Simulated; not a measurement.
# BrNC7H4, a composed functional: a self-consistent calculation at fixed positions

Program: an electronic-structure code (development build), plane waves with its own PAW datasets. The cell comes from a database entry, at a slightly scaled volume.

## Input

Lengths are in Å, energies in eV and positions fractional. Keys for the starting density, mixing and convergence are left out.

```yaml
crystal:
  lattice:
    - [4.821958, 4.330352, 0.0]
    - [4.821958, -4.330352, 0.0]
    - [0.021542, 0.0, -4.18414]
  atoms:
    - { symbol: Br, position: [0.10141, 0.10141, 0.01163] }
    - { symbol: "N", position: [0.771, 0.771, 0.818] }
    - { symbol: C, position: [0.2787, 0.2787, 0.214] }
    - { symbol: C, position: [0.4818, 0.1998, 0.29] }
    - { symbol: C, position: [0.1998, 0.4818, 0.29] }
    - { symbol: H, position: [0.540065, 0.042613, 0.225478] }
    - { symbol: H, position: [0.042613, 0.540065, 0.225478] }
    - { symbol: C, position: [0.61, 0.3276, 0.452] }
    - { symbol: C, position: [0.3276, 0.61, 0.452] }
    - { symbol: H, position: [0.767439, 0.268779, 0.514226] }
    - { symbol: H, position: [0.268779, 0.767439, 0.514226] }
    - { symbol: C, position: [0.5322, 0.5322, 0.533] }
    - { symbol: C, position: [0.6666, 0.6666, 0.691] }
kpoints:
  mp_grid: { grid: [3, 3, 4], shift: [0.0, 0.0, 0.0] }
magnetization:
  spin_polarized: false
scf:
  occupations: { method: fermi_dirac }
  lower_state_search: "off"
hamiltonian:
  pseudopotentials: { kind: paw }
  xc: { exchange: r2scan, correlation: pbesol }
basis:
  ecutwfc: 500
```

## Result

- Free energy: -5016.1141 eV per cell, -385.8549 eV per atom (its zero depends on the PAW datasets)
- Energy extrapolated to zero smearing: -5016.1141 eV per cell
- Valence electrons: 44
- k-points at the start of the run: 14
- Spin: not polarised

Electrons near each atom are the smooth valence density's integral over a sphere (radii in Å: Br 1.40, N 1.02, C 1.06, H 0.66). The spheres may overlap, only waves up to 11 Å⁻¹ are summed, and the values aren't ionic charges.

| Atom | Electrons |
|---|---|
| Br 1 | 6.22 |
| N 2 | 5.33 |
| C 3 | 4.51 |
| C 4 | 4.67 |
| C 5 | 4.67 |
| H 6 | 0.88 |
| H 7 | 0.88 |
| C 8 | 4.64 |
| C 9 | 4.64 |
| H 10 | 0.88 |
| H 11 | 0.88 |
| C 12 | 4.75 |
| C 13 | 4.97 |

Long-wave Fourier components of the smooth valence density, as its integral over the cell times exp(-iG·r), in electrons:

| h k l | d, Å | Re | Im |
|---|---|---|---|
| 0 1 0 | 6.444 | -7.33 | -3.21 |
| 1 0 0 | 6.444 | -7.33 | -3.21 |
| 1 1 0 | 4.822 | -0.89 | 2.43 |
| 1 -1 0 | 4.330 | 12.1 | 0.00 |
| 0 0 1 | 4.184 | -5.63 | -5.08 |
| 0 1 1 | 3.515 | -1.57 | 0.61 |
| 1 0 1 | 3.515 | -1.57 | 0.61 |
| 0 1 -1 | 3.504 | 20.7 | -2.82 |
| 1 0 -1 | 3.504 | 20.7 | -2.82 |
| 0 2 0 | 3.222 | -4.42 | -5.95 |
| 2 0 0 | 3.222 | -4.42 | -5.95 |
| 1 1 1 | 3.168 | -0.58 | -3.17 |
| 1 1 -1 | 3.152 | -15.3 | -3.33 |
| 1 2 0 | 3.014 | -0.36 | -4.67 |

This state isn't known to be the ground state.
